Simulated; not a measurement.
# Li3BrO, PBE: a self-consistent calculation at fixed positions

Program: an electronic-structure code (development build), plane waves with its own PAW datasets. The cell is strained, with displaced atoms. It was generated, and needn't be a real material.

## Input

Lengths are in Å, energies in eV and positions fractional. Keys for the starting density, mixing and convergence are left out.

```yaml
crystal:
  lattice:
    - [4.138126, 0.082361, -0.081172]
    - [0.082361, 4.027352, 0.04965]
    - [-0.081172, 0.04965, 3.935387]
  atoms:
    - { symbol: Li, position: [0.54751, 0.014766, 0.021109] }
    - { symbol: Li, position: [0.005284, 0.521745, 0.040806] }
    - { symbol: Li, position: [0.003762, 0.020141, 0.560272] }
    - { symbol: Br, position: [0.496037, 0.481269, 0.51779] }
    - { symbol: O, position: [0.015385, 0.973638, 0.042972] }
kpoints:
  mp_grid: { grid: [4, 5, 5], shift: [0.5, 0.0, 0.0] }
magnetization:
  spin_polarized: false
scf:
  occupations: { method: fermi_dirac, width: 0.0107 }
  lower_state_search: "off"
hamiltonian:
  pseudopotentials: { kind: paw }
  xc: pbe
basis:
  ecutwfc: 420
```

## Result

- Free energy: -3970.4967 eV per cell, -794.0993 eV per atom (its zero depends on the PAW datasets)
- Energy extrapolated to zero smearing: -3970.4967 eV per cell
- Valence electrons: 22
- k-points at the start of the run: 50
- Spin: not polarised

Electrons near each atom are the smooth valence density's integral over a sphere (radii in Å: Li 1.40, Br 1.40, O 0.95). The spheres may overlap, only waves up to 11 Å⁻¹ are summed, and the values aren't ionic charges.

| Atom | Electrons |
|---|---|
| Li 1 | 3.03 |
| Li 2 | 3.25 |
| Li 3 | 3.18 |
| Br 4 | 6.15 |
| O 5 | 5.66 |

Long-wave Fourier components of the smooth valence density, as its integral over the cell times exp(-iG·r), in electrons:

| h k l | d, Å | Re | Im |
|---|---|---|---|
| 1 0 0 | 4.133 | 3.26 | -0.11 |
| 0 1 0 | 4.024 | 3.18 | 0.20 |
| 0 0 1 | 3.932 | 3.16 | -0.99 |
| 1 1 0 | 2.944 | 5.68 | 1.48 |
| 1 0 -1 | 2.909 | 5.47 | 1.23 |
| 0 1 1 | 2.850 | 5.58 | 0.73 |
| 1 -1 0 | 2.826 | 5.10 | -1.03 |
| 1 0 1 | 2.792 | 5.05 | -0.85 |
| 0 1 -1 | 2.776 | 4.65 | 1.83 |
| 1 1 -1 | 2.368 | -2.86 | 0.75 |
| 1 -1 -1 | 2.347 | -2.47 | -1.22 |
| 1 1 1 | 2.345 | -2.24 | 1.57 |
| 1 -1 1 | 2.246 | -2.90 | -0.28 |
| 2 0 0 | 2.067 | 8.27 | -1.57 |

This state isn't known to be the ground state.
